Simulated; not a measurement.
# F4Cl4Sn4, PBE: a self-consistent calculation at fixed positions

Program: an electronic-structure code (development build), plane waves with its own PAW datasets. The cell is strained, with displaced atoms. It was generated, and needn't be a real material.

## Input

Lengths are in Å, energies in eV and positions fractional. Keys for the starting density, mixing and convergence are left out.

```yaml
crystal:
  lattice:
    - [6.286364, 0.024619, -0.012035]
    - [0.017542, 4.361566, -0.084818]
    - [-0.019914, -0.196956, 10.40235]
  atoms:
    - { symbol: F, position: [0.396285, 0.241592, 0.534327] }
    - { symbol: F, position: [0.07683, 0.691948, 0.023] }
    - { symbol: F, position: [0.912735, 0.24481, 0.973005] }
    - { symbol: F, position: [0.620213, 0.741804, 0.463511] }
    - { symbol: Cl, position: [0.399978, 0.222423, 0.872653] }
    - { symbol: Cl, position: [0.117269, 0.782628, 0.368692] }
    - { symbol: Cl, position: [0.898375, 0.232376, 0.647259] }
    - { symbol: Cl, position: [0.598334, 0.716836, 0.139331] }
    - { symbol: Sn, position: [0.1952, 0.264228, 0.078824] }
    - { symbol: Sn, position: [0.270729, 0.780193, 0.595312] }
    - { symbol: Sn, position: [0.723158, 0.230281, 0.411233] }
    - { symbol: Sn, position: [0.777914, 0.759172, 0.941164] }
kpoints:
  mp_grid: { grid: [3, 4, 2], shift: [0.0, 0.5, 0.5] }
magnetization:
  spin_polarized: false
scf:
  occupations: { method: fermi_dirac }
  lower_state_search: "off"
hamiltonian:
  pseudopotentials: { kind: paw }
  xc: pbe
basis:
  ecutwfc: 420
```

## Result

- Free energy: -31656.1820 eV per cell, -2638.0152 eV per atom (its zero depends on the PAW datasets)
- Energy extrapolated to zero smearing: -31656.1820 eV per cell
- Valence electrons: 112
- k-points at the start of the run: 12
- Spin: not polarised

Electrons near each atom are the smooth valence density's integral over a sphere (radii in Å: F 0.96, Cl 1.28, Sn 1.40). The spheres may overlap, only waves up to 11 Å⁻¹ are summed, and the values aren't ionic charges.

| Atom | Electrons |
|---|---|
| F 1 | 6.67 |
| F 2 | 6.76 |
| F 3 | 6.74 |
| F 4 | 6.67 |
| Cl 5 | 6.21 |
| Cl 6 | 6.20 |
| Cl 7 | 6.16 |
| Cl 8 | 6.26 |
| Sn 9 | 12.16 |
| Sn 10 | 11.91 |
| Sn 11 | 11.89 |
| Sn 12 | 12.18 |

Long-wave Fourier components of the smooth valence density, as its integral over the cell times exp(-iG·r), in electrons:

| h k l | d, Å | Re | Im |
|---|---|---|---|
| 0 0 1 | 10.396 | 2.28 | -0.83 |
| 1 0 0 | 6.286 | 3.44 | 0.85 |
| 1 0 -1 | 5.388 | 13.7 | 1.05 |
| 1 0 1 | 5.371 | 20.3 | 0.99 |
| 0 0 2 | 5.198 | 44.0 | -1.33 |
| 0 1 0 | 4.359 | 2.30 | -0.58 |
| 0 1 -1 | 4.076 | -5.75 | -2.69 |
| 1 0 -2 | 4.013 | 28.9 | 4.37 |
| 1 0 2 | 3.999 | -22.9 | 0.68 |
| 0 1 1 | 3.966 | -5.91 | 2.39 |
| 1 1 0 | 3.595 | -2.59 | -1.18 |
| 1 -1 0 | 3.569 | 0.27 | 1.31 |
| 0 0 3 | 3.466 | 9.34 | -1.18 |
| 1 1 -1 | 3.434 | -26.0 | 0.03 |

This state isn't known to be the ground state.
